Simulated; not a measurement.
# CaF4, PBE: a self-consistent calculation at fixed positions

Program: an electronic-structure code (development build), plane waves with its own PAW datasets. The system is an isolated atom, molecule or cluster in a periodic box.

## Input

Lengths are in Å, energies in eV and positions fractional. Keys for the starting density, mixing and convergence are left out.

```yaml
crystal:
  lattice:
    - [13.115173, 0.0, 0.0]
    - [0.0, 13.115173, 0.0]
    - [0.0, 0.0, 13.115173]
  atoms:
    - { symbol: Ca, position: [0.5, 0.5, 0.5] }
    - { symbol: F, position: [0.660189893, 0.5, 0.5] }
    - { symbol: F, position: [0.5, 0.660189893, 0.5] }
    - { symbol: F, position: [0.339810107, 0.5, 0.5] }
    - { symbol: F, position: [0.5, 0.339810107, 0.5] }
kpoints:
  mp_grid: { grid: [1, 1, 1], shift: [0.0, 0.0, 0.0] }
magnetization:
  spin_polarized: false
scf:
  occupations: { method: gaussian, width: 0.0129 }
  lower_state_search: "off"
hamiltonian:
  pseudopotentials: { kind: paw }
  xc: pbe
basis:
  ecutwfc: 420
```

## Result

- Free energy: -5046.6940 eV per cell, -1009.3388 eV per atom (its zero depends on the PAW datasets)
- Energy extrapolated to zero smearing: -5046.6853 eV per cell
- Valence electrons: 38
- k-points at the start of the run: 1
- Spin: not polarised

Electrons near each atom are the smooth valence density's integral over a sphere (radii in Å: Ca 1.40, F 0.96). The spheres may overlap, only waves up to 11 Å⁻¹ are summed, and the values aren't ionic charges.

| Atom | Electrons |
|---|---|
| Ca 1 | 8.79 |
| F 2 | 6.49 |
| F 3 | 6.49 |
| F 4 | 6.49 |
| F 5 | 6.49 |

Long-wave Fourier components of the smooth valence density, as its integral over the cell times exp(-iG·r), in electrons:

| h k l | d, Å | Re | Im |
|---|---|---|---|
| 0 0 1 | 13.115 | -37.3 | 0.00 |
| 0 1 0 | 13.115 | -30.6 | 0.00 |
| 1 0 0 | 13.115 | -30.6 | 0.00 |
| 0 1 1 | 9.274 | 30.0 | 0.00 |
| 0 1 -1 | 9.274 | 30.0 | 0.00 |
| 1 0 1 | 9.274 | 30.0 | 0.00 |
| 1 0 -1 | 9.274 | 30.0 | 0.00 |
| 1 1 0 | 9.274 | 23.5 | 0.00 |
| 1 -1 0 | 9.274 | 23.5 | 0.00 |
| 1 1 1 | 7.572 | -23.0 | 0.00 |
| 1 1 -1 | 7.572 | -23.0 | 0.00 |
| 1 -1 1 | 7.572 | -23.0 | 0.00 |
| 1 -1 -1 | 7.572 | -23.0 | 0.00 |
| 0 0 2 | 6.558 | 35.3 | 0.00 |

This state isn't known to be the ground state.
